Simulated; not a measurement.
# Th2TeN2, a composed functional: a self-consistent calculation at fixed positions

Program: an electronic-structure code (development build), plane waves with its own PAW datasets. The cell is a known structure type with other elements put in, at an estimated volume, with no exact symmetry. It was generated, and needn't be a real material.

## Input

Lengths are in Å, energies in eV and positions fractional. Keys for the starting density, mixing and convergence are left out.

```yaml
crystal:
  lattice:
    - [0.04918959, 4.03718651, 0.02001558]
    - [4.20028007, 0.04918959, -0.08321516]
    - [2.25699963, 2.01137504, -6.47675666]
  atoms:
    - { symbol: Th, position: [0.357783, 0.367789, 0.287689] }
    - { symbol: Th, position: [0.625425, 0.692939, 0.708674] }
    - { symbol: Te, position: [0.02594, 0.015516, 0.98604] }
    - { symbol: "N", position: [0.187336, 0.794009, 0.525076] }
    - { symbol: "N", position: [0.797993, 0.233711, 0.457161] }
kpoints:
  mp_grid: { grid: [5, 5, 3], shift: [0.5, 0.5, 0.0] }
magnetization:
  spin_polarized: false
scf:
  occupations: { method: fermi_dirac }
  lower_state_search: "off"
hamiltonian:
  pseudopotentials: { kind: paw }
  xc: { exchange: pbe, correlation: lda }
basis:
  ecutwfc: 420
```

## Result

- Free energy: -34507.2504 eV per cell, -6901.4501 eV per atom (its zero depends on the PAW datasets)
- Energy extrapolated to zero smearing: -34507.2485 eV per cell
- Valence electrons: 50
- k-points at the start of the run: 38
- Spin: not polarised

Electrons near each atom are the smooth valence density's integral over a sphere (radii in Å: Th 1.40, Te 1.40, N 1.02). The spheres may overlap, only waves up to 11 Å⁻¹ are summed, and the values aren't ionic charges.

| Atom | Electrons |
|---|---|
| Th 1 | 8.69 |
| Th 2 | 8.69 |
| Te 3 | 14.33 |
| N 4 | 4.93 |
| N 5 | 4.97 |

Long-wave Fourier components of the smooth valence density, as its integral over the cell times exp(-iG·r), in electrons:

| h k l | d, Å | Re | Im |
|---|---|---|---|
| 0 0 1 | 6.441 | 0.15 | 0.66 |
| 0 1 1 | 4.039 | -0.07 | 1.54 |
| 0 1 0 | 3.944 | 6.98 | -0.06 |
| 1 0 0 | 3.863 | 6.43 | -2.16 |
| 1 0 1 | 3.840 | 3.89 | -1.41 |
| 0 0 2 | 3.220 | 8.91 | 2.36 |
| 0 1 2 | 3.064 | 20.9 | -0.32 |
| 1 0 -1 | 2.957 | 12.0 | -2.01 |
| 1 1 1 | 2.945 | 9.59 | -2.67 |
| 0 1 -1 | 2.942 | 16.4 | -3.18 |
| 1 0 2 | 2.925 | 15.6 | 0.54 |
| 1 -1 0 | 2.875 | 9.98 | 0.32 |
| 1 1 2 | 2.700 | 13.5 | -0.14 |
| 1 -1 -1 | 2.660 | 12.6 | -1.01 |

This state isn't known to be the ground state.
